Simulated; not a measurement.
# Ru2OsSi2, HSE06: a self-consistent calculation at fixed positions

Program: an electronic-structure code (development build), plane waves with its own PAW datasets. The cell is a known structure type with other elements put in, at an estimated volume. It was generated, and needn't be a real material.

## Input

Lengths are in Å, energies in eV and positions fractional. Keys for the starting density, mixing and convergence are left out.

```yaml
crystal:
  lattice:
    - [0.0, 3.959155, 0.0]
    - [3.959155, 0.0, 0.0]
    - [1.979577, 1.979577, -4.769378]
  atoms:
    - { symbol: Ru, position: [0.75, 0.25, 0.5] }
    - { symbol: Ru, position: [0.25, 0.75, 0.5] }
    - { symbol: Os, position: [0.0, 0.0, 0.0] }
    - { symbol: Si, position: [0.375, 0.375, 0.25] }
    - { symbol: Si, position: [0.625, 0.625, 0.75] }
kpoints:
  mp_grid: { grid: [3, 3, 3], shift: [0, 0, 0] }
magnetization:
  spin_polarized: false
scf:
  occupations: { method: fermi_dirac }
hamiltonian:
  pseudopotentials: { kind: paw }
  xc: hse06
basis:
  ecutwfc: 420
```

## Result

The hybrid ran on the mesh above. Its free energy and density were then corrected to a 5×5×4 mesh, by adding the change that a PBE run showed between the two meshes.

- Free energy: -24417.9290 eV per cell, -4883.5858 eV per atom (its zero depends on the PAW datasets)
- Valence electrons: 56
- k-points at the start of the run: 6
- Spin: not polarised

Electrons near each atom are the smooth valence density's integral over a sphere (radii in Å: Ru 1.40, Os 1.40, Si 1.40). The spheres may overlap, only waves up to 11 Å⁻¹ are summed, and the values aren't ionic charges.

| Atom | Electrons |
|---|---|
| Ru 1 | 15.65 |
| Ru 2 | 15.65 |
| Os 3 | 14.31 |
| Si 4 | 4.18 |
| Si 5 | 4.18 |

Long-wave Fourier components of the smooth valence density, as its integral over the cell times exp(-iG·r), in electrons:

| h k l | d, Å | Re | Im |
|---|---|---|---|
| 0 0 1 | 4.769 | -13.4 | 0.00 |
| 0 1 0 | 3.657 | 8.38 | 0.00 |
| 0 1 1 | 3.657 | 8.38 | 0.00 |
| 1 0 0 | 3.657 | 8.38 | 0.00 |
| 1 0 1 | 3.657 | 8.38 | 0.00 |
| 1 1 1 | 2.800 | -8.04 | 0.00 |
| 1 -1 0 | 2.800 | -8.04 | 0.00 |
| 0 1 2 | 2.479 | 7.98 | 0.00 |
| 0 1 -1 | 2.479 | 7.98 | 0.00 |
| 1 0 2 | 2.479 | 7.98 | 0.00 |
| 1 0 -1 | 2.479 | 7.98 | 0.00 |
| 1 1 0 | 2.414 | 22.0 | 0.00 |
| 1 1 2 | 2.414 | 22.0 | 0.00 |
| 1 -1 1 | 2.414 | 22.0 | 0.00 |

This state isn't known to be the ground state.
